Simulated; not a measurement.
# GdPt3Si, PBE: a self-consistent calculation at fixed positions

Program: an electronic-structure code (development build), plane waves with its own PAW datasets. The cell is a known structure type with other elements put in, then strained and with its atoms displaced. It was generated, and needn't be a real material.

## Input

Lengths are in Å, energies in eV and positions fractional. Keys for the starting density, mixing and convergence are left out.

```yaml
crystal:
  lattice:
    - [4.36945, -0.01791, 0.047378]
    - [-0.01791, 4.381043, -0.020078]
    - [0.047378, -0.020078, 4.305893]
  atoms:
    - { symbol: Gd, position: [0.968361, 0.963681, 0.982979] }
    - { symbol: Pt, position: [0.055022, 0.525991, 0.469661] }
    - { symbol: Pt, position: [0.491544, 0.009579, 0.483997] }
    - { symbol: Pt, position: [0.562418, 0.507823, 0.025498] }
    - { symbol: Si, position: [0.488467, 0.521197, 0.568638] }
kpoints:
  mp_grid: { grid: [4, 4, 4], shift: [0.0, 0.0, 0.0] }
magnetization:
  spin_polarized: false
scf:
  occupations: { method: fermi_dirac }
  lower_state_search: "off"
hamiltonian:
  pseudopotentials: { kind: paw }
  xc: pbe
basis:
  ecutwfc: 420
```

## Result

- Free energy: -47530.4961 eV per cell, -9506.0992 eV per atom (its zero depends on the PAW datasets)
- Energy extrapolated to zero smearing: -47530.0450 eV per cell
- Valence electrons: 76
- k-points at the start of the run: 36
- Spin: not polarised

Electrons near each atom are the smooth valence density's integral over a sphere (radii in Å: Gd 1.40, Pt 1.40, Si 1.40). The spheres may overlap, only waves up to 11 Å⁻¹ are summed, and the values aren't ionic charges.

| Atom | Electrons |
|---|---|
| Gd 1 | 15.97 |
| Pt 2 | 17.46 |
| Pt 3 | 17.35 |
| Pt 4 | 17.51 |
| Si 5 | 6.39 |

Long-wave Fourier components of the smooth valence density, as its integral over the cell times exp(-iG·r), in electrons:

| h k l | d, Å | Re | Im |
|---|---|---|---|
| 0 1 0 | 4.381 | -2.88 | 5.54 |
| 1 0 0 | 4.369 | -2.73 | 2.36 |
| 0 0 1 | 4.305 | -2.40 | -3.85 |
| 1 -1 0 | 3.106 | 0.37 | -2.99 |
| 1 0 1 | 3.100 | 1.86 | 12.2 |
| 0 1 -1 | 3.085 | 0.15 | -1.57 |
| 1 1 0 | 3.081 | 0.17 | 5.24 |
| 0 1 1 | 3.057 | 0.20 | 4.96 |
| 1 0 -1 | 3.034 | 2.39 | 9.35 |
| 1 -1 1 | 2.545 | 34.4 | -1.61 |
| 1 1 1 | 2.516 | 32.0 | -2.31 |
| 1 1 -1 | 2.495 | 31.9 | -6.72 |
| 1 -1 -1 | 2.493 | 34.1 | -6.42 |
| 0 2 0 | 2.190 | 28.7 | -0.78 |

This state isn't known to be the ground state.
